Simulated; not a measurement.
# Cs2I2HfLi2F6, PBE: a self-consistent calculation at fixed positions

Program: an electronic-structure code (development build), plane waves with its own PAW datasets. The cell is a stack of two films. It was generated, and needn't be a real material.

## Input

Lengths are in Å, energies in eV and positions fractional. Keys for the starting density, mixing and convergence are left out.

```yaml
crystal:
  lattice:
    - [4.631305, -0.00821, 0.037679]
    - [-0.008504, 4.861643, -0.002378]
    - [0.110461, -0.006729, 13.879112]
  atoms:
    - { symbol: Cs, position: [0.841399, 0.831026, 0.081944] }
    - { symbol: Cs, position: [0.860407, 0.883778, 0.397051] }
    - { symbol: I, position: [0.36275, 0.372151, 0.245792] }
    - { symbol: I, position: [0.356256, 0.352875, 0.556543] }
    - { symbol: Hf, position: [0.728694, 0.9541, 0.842138] }
    - { symbol: Li, position: [0.269393, 0.411594, 0.939437] }
    - { symbol: Li, position: [0.213008, 0.386788, 0.737157] }
    - { symbol: F, position: [0.956532, 0.101661, 0.950137] }
    - { symbol: F, position: [0.996388, 0.610018, 0.813989] }
    - { symbol: F, position: [0.000954, 0.103984, 0.724586] }
    - { symbol: F, position: [0.480969, 0.740304, 0.944129] }
    - { symbol: F, position: [0.49156, 0.320804, 0.828824] }
    - { symbol: F, position: [0.495261, 0.776736, 0.720233] }
kpoints:
  mp_grid: { grid: [4, 4, 2], shift: [0.0, 0.0, 0.5] }
magnetization:
  spin_polarized: false
scf:
  occupations: { method: gaussian, width: 0.0142 }
  lower_state_search: "off"
hamiltonian:
  pseudopotentials: { kind: paw }
  xc: pbe
basis:
  ecutwfc: 420
```

## Result

- Free energy: -47363.6113 eV per cell, -3643.3547 eV per atom (its zero depends on the PAW datasets)
- Energy extrapolated to zero smearing: -47363.6111 eV per cell
- Valence electrons: 126
- k-points at the start of the run: 16
- Spin: not polarised

Electrons near each atom are the smooth valence density's integral over a sphere (radii in Å: Cs 1.40, I 1.40, Hf 1.40, Li 1.40, F 0.96). The spheres may overlap, only waves up to 11 Å⁻¹ are summed, and the values aren't ionic charges.

| Atom | Electrons |
|---|---|
| Cs 1 | 6.78 |
| Cs 2 | 6.68 |
| I 3 | 15.10 |
| I 4 | 15.13 |
| Hf 5 | 24.02 |
| Li 6 | 3.22 |
| Li 7 | 4.44 |
| F 8 | 6.80 |
| F 9 | 6.71 |
| F 10 | 6.69 |
| F 11 | 6.75 |
| F 12 | 6.74 |
| F 13 | 6.63 |

Long-wave Fourier components of the smooth valence density, as its integral over the cell times exp(-iG·r), in electrons:

| h k l | d, Å | Re | Im |
|---|---|---|---|
| 0 0 1 | 13.878 | 18.2 | 35.8 |
| 0 0 2 | 6.939 | -18.8 | 26.6 |
| 0 1 0 | 4.862 | 9.22 | -5.36 |
| 1 0 0 | 4.631 | -13.5 | 4.97 |
| 0 0 3 | 4.626 | -24.1 | 14.8 |
| 0 1 -1 | 4.590 | 22.8 | -3.77 |
| 0 1 1 | 4.587 | 9.43 | 32.0 |
| 1 0 1 | 4.414 | -11.0 | 20.8 |
| 1 0 -1 | 4.372 | 20.9 | 19.8 |
| 0 1 -2 | 3.983 | 10.6 | -15.8 |
| 0 1 2 | 3.980 | -9.58 | 21.0 |
| 1 0 2 | 3.881 | -20.4 | 1.21 |
| 1 0 -2 | 3.824 | 27.6 | -3.90 |
| 0 0 4 | 3.469 | 6.38 | -15.0 |

This state isn't known to be the ground state.
